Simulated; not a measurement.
# Ba2WNiO6, PBE: a self-consistent calculation at fixed positions

Program: an electronic-structure code (development build), plane waves with its own PAW datasets. The cell is disordered. It was generated, and needn't be a real material.

## Input

Lengths are in Å, energies in eV and positions fractional. Keys for the starting density, mixing and convergence are left out.

```yaml
crystal:
  lattice:
    - [4.627759, 0.961094, 0.382032]
    - [1.132512, 5.318794, 0.181199]
    - [-0.49688, -0.367069, 5.654818]
  atoms:
    - { symbol: Ba, position: [0.169056, 0.91201, 0.287458] }
    - { symbol: Ba, position: [0.611252, 0.721651, 0.774012] }
    - { symbol: W, position: [0.516227, 0.231125, 0.08681] }
    - { symbol: Ni, position: [0.138547, 0.430886, 0.429077] }
    - { symbol: O, position: [0.756986, 0.363728, 0.412497] }
    - { symbol: O, position: [0.033858, 0.277421, 0.006847] }
    - { symbol: O, position: [0.999755, 0.571614, 0.099601] }
    - { symbol: O, position: [0.115476, 0.302096, 0.739617] }
    - { symbol: O, position: [0.51141, 0.228494, 0.631497] }
    - { symbol: O, position: [0.686516, 0.544558, 0.181433] }
kpoints:
  mp_grid: { grid: [4, 4, 3], shift: [0.0, 0.5, 0.5] }
magnetization:
  spin_polarized: false
scf:
  occupations: { method: fermi_dirac }
  lower_state_search: "off"
hamiltonian:
  pseudopotentials: { kind: paw }
  xc: pbe
basis:
  ecutwfc: 420
```

## Result

- Free energy: -31508.2063 eV per cell, -3150.8206 eV per atom (its zero depends on the PAW datasets)
- Energy extrapolated to zero smearing: -31508.0957 eV per cell
- Valence electrons: 88
- k-points at the start of the run: 24
- Spin: not polarised

Electrons near each atom are the smooth valence density's integral over a sphere (radii in Å: Ba 1.40, W 1.40, Ni 1.38, O 0.95). The spheres may overlap, only waves up to 11 Å⁻¹ are summed, and the values aren't ionic charges.

| Atom | Electrons |
|---|---|
| Ba 1 | 7.65 |
| Ba 2 | 7.53 |
| W 3 | 12.26 |
| Ni 4 | 18.13 |
| O 5 | 5.58 |
| O 6 | 5.67 |
| O 7 | 5.68 |
| O 8 | 5.59 |
| O 9 | 5.47 |
| O 10 | 5.69 |

Long-wave Fourier components of the smooth valence density, as its integral over the cell times exp(-iG·r), in electrons:

| h k l | d, Å | Re | Im |
|---|---|---|---|
| 0 0 1 | 5.682 | -2.35 | -14.7 |
| 0 1 0 | 4.972 | -24.1 | -23.6 |
| 1 0 0 | 4.338 | 5.38 | -6.38 |
| 1 1 0 | 4.220 | -19.0 | 0.45 |
| 0 1 -1 | 3.827 | 9.07 | -5.13 |
| 0 1 1 | 3.662 | 7.26 | 10.4 |
| 1 0 1 | 3.450 | -7.86 | 2.50 |
| 1 1 -1 | 3.448 | 0.42 | 0.88 |
| 1 0 -1 | 3.446 | -4.38 | 15.1 |
| 1 1 1 | 3.330 | 5.64 | -7.11 |
| 0 0 2 | 2.841 | 5.81 | -2.05 |
| 1 -1 0 | 2.763 | -6.05 | 1.59 |
| 1 2 0 | 2.672 | 22.9 | 7.07 |
| 0 1 -2 | 2.515 | -5.52 | -5.25 |

This state isn't known to be the ground state.
